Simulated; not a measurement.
# Co2Cl4, PBE: a self-consistent calculation at fixed positions

Program: an electronic-structure code (development build), plane waves with its own PAW datasets. The cell is a known structure type with other elements put in, at an estimated volume. It was generated, and needn't be a real material.

## Input

Lengths are in Å, energies in eV and positions fractional. Keys for the starting density, mixing and convergence are left out.

```yaml
crystal:
  lattice:
    - [5.60500475, 0.0, 0.0]
    - [0.0, 5.60500475, 0.0]
    - [0.0, 0.0, 3.68445927]
  atoms:
    - { symbol: Co, position: [0.0, 0.0, 0.0], spin: 3.0 }
    - { symbol: Co, position: [0.5, 0.5, 0.5], spin: -3.0 }
    - { symbol: Cl, position: [0.304, 0.304, 0.0] }
    - { symbol: Cl, position: [0.696, 0.696, 0.0] }
    - { symbol: Cl, position: [0.804, 0.196, 0.5] }
    - { symbol: Cl, position: [0.196, 0.804, 0.5] }
kpoints:
  mp_grid: { grid: [3, 3, 5], shift: [0.5, 0.5, 0.0] }
magnetization:
  spin_polarized: true
scf:
  occupations: { method: gaussian, width: 0.0197 }
hamiltonian:
  pseudopotentials: { kind: paw }
  xc: pbe
basis:
  ecutwfc: 420
```

## Result

- Free energy: -14573.4394 eV per cell, -2428.9066 eV per atom (its zero depends on the PAW datasets)
- Energy extrapolated to zero smearing: -14573.4394 eV per cell
- Valence electrons: 62
- k-points at the start of the run: 12
- Spin: collinear
- Total spin moment of the cell: about 0.0 μB

Electrons near each atom are the smooth valence density's integral over a sphere (radii in Å: Co 1.39, Cl 1.28). The spheres may overlap, only waves up to 11 Å⁻¹ are summed, and the values aren't ionic charges. The spin moments are the program's own, from other spheres that don't overlap.

| Atom | Electrons | Spin moment, μB |
|---|---|---|
| Co 1 | 16.28 | 2.38 |
| Co 2 | 16.28 | -2.38 |
| Cl 3 | 6.28 | -0.04 |
| Cl 4 | 6.28 | -0.04 |
| Cl 5 | 6.28 | 0.04 |
| Cl 6 | 6.28 | 0.04 |

Long-wave Fourier components of the smooth valence density, as its integral over the cell times exp(-iG·r), in electrons:

| h k l | d, Å | Re | Im |
|---|---|---|---|
| 1 1 0 | 3.963 | 29.8 | 0.00 |
| 1 -1 0 | 3.963 | 29.8 | 0.00 |
| 0 1 1 | 3.079 | 20.3 | 0.00 |
| 0 1 -1 | 3.079 | 20.3 | 0.00 |
| 1 0 1 | 3.079 | 20.3 | 0.00 |
| 1 0 -1 | 3.079 | 20.3 | 0.00 |
| 0 2 0 | 2.803 | 14.4 | 0.00 |
| 2 0 0 | 2.803 | 14.4 | 0.00 |
| 1 1 1 | 2.699 | -10.5 | 0.00 |
| 1 1 -1 | 2.699 | -10.5 | 0.00 |
| 1 -1 1 | 2.699 | 10.5 | 0.00 |
| 1 -1 -1 | 2.699 | 10.5 | 0.00 |
| 1 2 0 | 2.507 | 6.12 | 0.00 |
| 1 -2 0 | 2.507 | -6.12 | 0.00 |

This state isn't known to be the ground state.
